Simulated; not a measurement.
# O4Li2Cr2, r2SCAN: a self-consistent calculation at fixed positions

Program: an electronic-structure code (development build), plane waves with its own PAW datasets. The cell is strained, with displaced atoms. It was generated, and needn't be a real material.

## Input

Lengths are in Å, energies in eV and positions fractional. Keys for the starting density, mixing and convergence are left out.

```yaml
crystal:
  lattice:
    - [4.370758, 2.559217, 0.074854]
    - [-1.468275, 2.578885, 0.004272]
    - [0.064196, -1.67401, 4.87622]
  atoms:
    - { symbol: O, position: [0.086386, 0.336022, 0.66446] }
    - { symbol: O, position: [0.632303, 0.883949, 0.73159] }
    - { symbol: O, position: [0.375211, 0.132896, 0.25291] }
    - { symbol: O, position: [0.891787, 0.58698, 0.293301] }
    - { symbol: Li, position: [0.029808, 0.949225, 0.98422] }
    - { symbol: Li, position: [0.473473, 0.521868, 0.974791] }
    - { symbol: Cr, position: [0.273767, 0.750552, 0.51446], spin: 3.0 }
    - { symbol: Cr, position: [0.705642, 0.270511, 0.485485], spin: -3.0 }
kpoints:
  mp_grid: { grid: [4, 6, 4], shift: [0.0, 0.0, 0.0] }
magnetization:
  spin_polarized: true
scf:
  occupations: { method: fermi_dirac, width: 0.0771 }
hamiltonian:
  pseudopotentials: { kind: paw }
  xc: r2scan
basis:
  ecutwfc: 500
```

## Result

- Free energy: -9457.2327 eV per cell, -1182.1541 eV per atom (its zero depends on the PAW datasets)
- Energy extrapolated to zero smearing: -9457.2327 eV per cell
- Valence electrons: 58
- k-points at the start of the run: 52
- Spin: collinear
- Total spin moment of the cell: about 0.0 μB

Electrons near each atom are the smooth valence density's integral over a sphere (radii in Å: O 0.95, Li 1.40, Cr 1.40). The spheres may overlap, only waves up to 11 Å⁻¹ are summed, and the values aren't ionic charges. The spin moments are the program's own, from other spheres that don't overlap.

| Atom | Electrons | Spin moment, μB |
|---|---|---|
| O 1 | 5.79 | 0.03 |
| O 2 | 5.79 | 0.01 |
| O 3 | 5.79 | -0.03 |
| O 4 | 5.72 | -0.04 |
| Li 5 | 3.04 | 0.00 |
| Li 6 | 3.13 | 0.00 |
| Cr 7 | 14.05 | 2.26 |
| Cr 8 | 14.32 | -2.19 |

Long-wave Fourier components of the smooth valence density, as the integral over the cell of the density times exp(-iG·r), in electrons:

| h k l | d, Å | Re | Im |
|---|---|---|---|
| 1 0 0 | 5.014 | -3.56 | -0.32 |
| 0 0 1 | 4.889 | -23.5 | -0.05 |
| 1 0 -1 | 3.779 | 1.64 | -0.41 |
| 1 0 1 | 3.276 | 1.52 | -0.18 |
| 0 1 0 | 2.842 | -1.00 | -0.93 |
| 0 1 -1 | 2.837 | 5.25 | -0.21 |
| 1 1 -1 | 2.527 | -10.6 | 0.09 |
| 2 0 0 | 2.507 | -9.26 | -1.61 |
| 1 -1 0 | 2.504 | -13.7 | -2.13 |
| 0 0 2 | 2.445 | 6.26 | -1.31 |
| 1 1 0 | 2.442 | 4.27 | -1.51 |
| 1 -1 1 | 2.415 | 3.68 | 1.69 |
| 2 0 -1 | 2.372 | 2.84 | 2.13 |
| 1 0 -2 | 2.331 | 2.59 | -0.68 |

This state isn't known to be the ground state.
